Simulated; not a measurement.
# V4Fe2O8, BLYP: a self-consistent calculation at fixed positions

Program: an electronic-structure code (development build), plane waves with its own PAW datasets. The cell is a crystal's, with a point defect. It was generated, and needn't be a real material.

## Input

Lengths are in Å, energies in eV and positions fractional. Keys for the starting density, mixing and convergence are left out.

```yaml
crystal:
  lattice:
    - [0.076553, 3.990631, 4.027781]
    - [4.262018, 0.012613, 4.091721]
    - [4.25898, 4.051534, 0.01565]
  atoms:
    - { symbol: V, position: [0.001285, 0.009009, 0.010185] }
    - { symbol: Fe, position: [0.244521, 0.256153, 0.245146] }
    - { symbol: V, position: [0.628414, 0.626485, 0.612806] }
    - { symbol: Fe, position: [0.150789, 0.592175, 0.632573] }
    - { symbol: V, position: [0.642185, 0.612944, 0.135928] }
    - { symbol: V, position: [0.622098, 0.122745, 0.639918] }
    - { symbol: O, position: [0.376693, 0.415044, 0.374918] }
    - { symbol: O, position: [0.42587, 0.87763, 0.837256] }
    - { symbol: O, position: [0.392175, 0.410841, 0.839538] }
    - { symbol: O, position: [0.861894, 0.417574, 0.868097] }
    - { symbol: O, position: [0.825021, 0.418195, 0.394873] }
    - { symbol: O, position: [0.892804, 0.847956, 0.843589] }
    - { symbol: O, position: [0.395061, 0.84689, 0.358329] }
    - { symbol: O, position: [0.857822, 0.860995, 0.430111] }
kpoints:
  mp_grid: { grid: [4, 4, 4], shift: [0.0, 0.5, 0.0] }
magnetization:
  spin_polarized: false
scf:
  occupations: { method: fermi_dirac, width: 0.1445 }
  lower_state_search: "off"
hamiltonian:
  pseudopotentials: { kind: paw }
  xc: blyp
basis:
  ecutwfc: 420
```

## Result

- Free energy: -25210.3298 eV per cell, -1800.7378 eV per atom (its zero depends on the PAW datasets)
- Energy extrapolated to zero smearing: -25209.6751 eV per cell
- Valence electrons: 132
- k-points at the start of the run: 32
- Spin: not polarised

Electrons near each atom are the smooth valence density's integral over a sphere (radii in Å: V 1.40, Fe 1.40, O 0.95). The spheres may overlap, only waves up to 11 Å⁻¹ are summed, and the values aren't ionic charges.

| Atom | Electrons |
|---|---|
| V 1 | 12.45 |
| Fe 2 | 16.03 |
| V 3 | 13.82 |
| Fe 4 | 17.11 |
| V 5 | 13.63 |
| V 6 | 13.31 |
| O 7 | 5.81 |
| O 8 | 5.86 |
| O 9 | 5.86 |
| O 10 | 5.84 |
| O 11 | 5.92 |
| O 12 | 5.79 |
| O 13 | 5.78 |
| O 14 | 5.82 |

Long-wave Fourier components of the smooth valence density, as the integral over the cell of the density times exp(-iG·r), in electrons:

| h k l | d, Å | Re | Im |
|---|---|---|---|
| 1 1 1 | 4.764 | -11.9 | -6.42 |
| 0 1 0 | 4.747 | -14.3 | 5.97 |
| 0 0 1 | 4.744 | -10.1 | 6.76 |
| 1 0 0 | 4.650 | -6.02 | 1.69 |
| 0 1 1 | 4.221 | -0.57 | -4.66 |
| 1 1 0 | 4.051 | -5.20 | 2.45 |
| 1 0 1 | 4.014 | 0.03 | 1.48 |
| 1 2 1 | 2.952 | 23.2 | -2.64 |
| 1 1 2 | 2.935 | 23.3 | -1.15 |
| 1 0 -1 | 2.895 | 17.6 | -0.07 |
| 1 -1 0 | 2.883 | 17.8 | 2.74 |
| 0 1 -1 | 2.869 | 22.7 | -2.52 |
| 2 1 1 | 2.834 | 16.4 | -0.72 |
| 1 2 2 | 2.547 | 12.8 | -20.0 |

This state isn't known to be the ground state. Spin polarisation was switched off, and a magnetic state may lie much lower.
